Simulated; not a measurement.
# H3CaNi, a composed functional: a self-consistent calculation at fixed positions

Program: an electronic-structure code (development build), plane waves with its own PAW datasets. The cell is strained, with displaced atoms. It was generated, and needn't be a real material.

## Input

Lengths are in Å, energies in eV and positions fractional. Keys for the starting density, mixing and convergence are left out.

```yaml
crystal:
  lattice:
    - [3.5189, -0.003552, 0.026487]
    - [-0.003552, 3.517616, 0.022831]
    - [0.026487, 0.022831, 3.363292]
  atoms:
    - { symbol: H, position: [0.500126, 0.999869, 0.003199] }
    - { symbol: H, position: [0.000263, 0.505759, 0.001379] }
    - { symbol: H, position: [0.996116, 0.998243, 0.501721] }
    - { symbol: Ca, position: [0.501786, 0.500964, 0.498767] }
    - { symbol: Ni, position: [0.006967, 0.002731, 7.7e-05] }
kpoints:
  mp_grid: { grid: [3, 3, 3], shift: [0, 0, 0] }
magnetization:
  spin_polarized: false
scf:
  occupations: { method: fermi_dirac }
hamiltonian:
  pseudopotentials: { kind: paw }
  xc:
    exchange: hjs_pbesol
    correlation: pbesol
    exx: { coeff: 0.291, omega: 0.287 }
basis:
  ecutwfc: 420
```

## Result

The hybrid ran on the mesh above. Its free energy and density were then corrected to a 5×5×5 mesh, by adding the change that a PBEsol run showed between the two meshes.

- Free energy: -7666.7248 eV per cell, -1533.3450 eV per atom (its zero depends on the PAW datasets)
- Valence electrons: 31
- k-points at the start of the run: 14
- Spin: not polarised

Electrons near each atom are the smooth valence density's integral over a sphere (radii in Å: H 0.66, Ca 1.40, Ni 1.38). The spheres may overlap, only waves up to 11 Å⁻¹ are summed, and the values aren't ionic charges.

| Atom | Electrons |
|---|---|
| H 1 | 0.68 |
| H 2 | 0.68 |
| H 3 | 0.70 |
| Ca 4 | 8.52 |
| Ni 5 | 18.18 |

Long-wave Fourier components of the smooth valence density, as its integral over the cell times exp(-iG·r), in electrons:

| h k l | d, Å | Re | Im |
|---|---|---|---|
| 1 0 0 | 3.519 | 9.09 | -0.56 |
| 0 1 0 | 3.517 | 9.11 | -0.18 |
| 0 0 1 | 3.363 | 9.03 | -0.07 |
| 1 -1 0 | 2.490 | 16.5 | -0.37 |
| 1 1 0 | 2.485 | 16.4 | -0.79 |
| 1 0 1 | 2.450 | 16.3 | -0.56 |
| 0 1 1 | 2.447 | 16.3 | -0.19 |
| 0 1 -1 | 2.415 | 16.1 | -0.25 |
| 1 0 -1 | 2.413 | 16.1 | -0.64 |
| 1 1 1 | 2.018 | 5.59 | -0.60 |
| 1 -1 1 | 2.003 | 5.59 | -0.30 |
| 1 -1 -1 | 2.000 | 5.59 | -0.27 |
| 1 1 -1 | 1.979 | 5.56 | -0.56 |
| 2 0 0 | 1.759 | 13.2 | -0.87 |

This state isn't known to be the ground state.
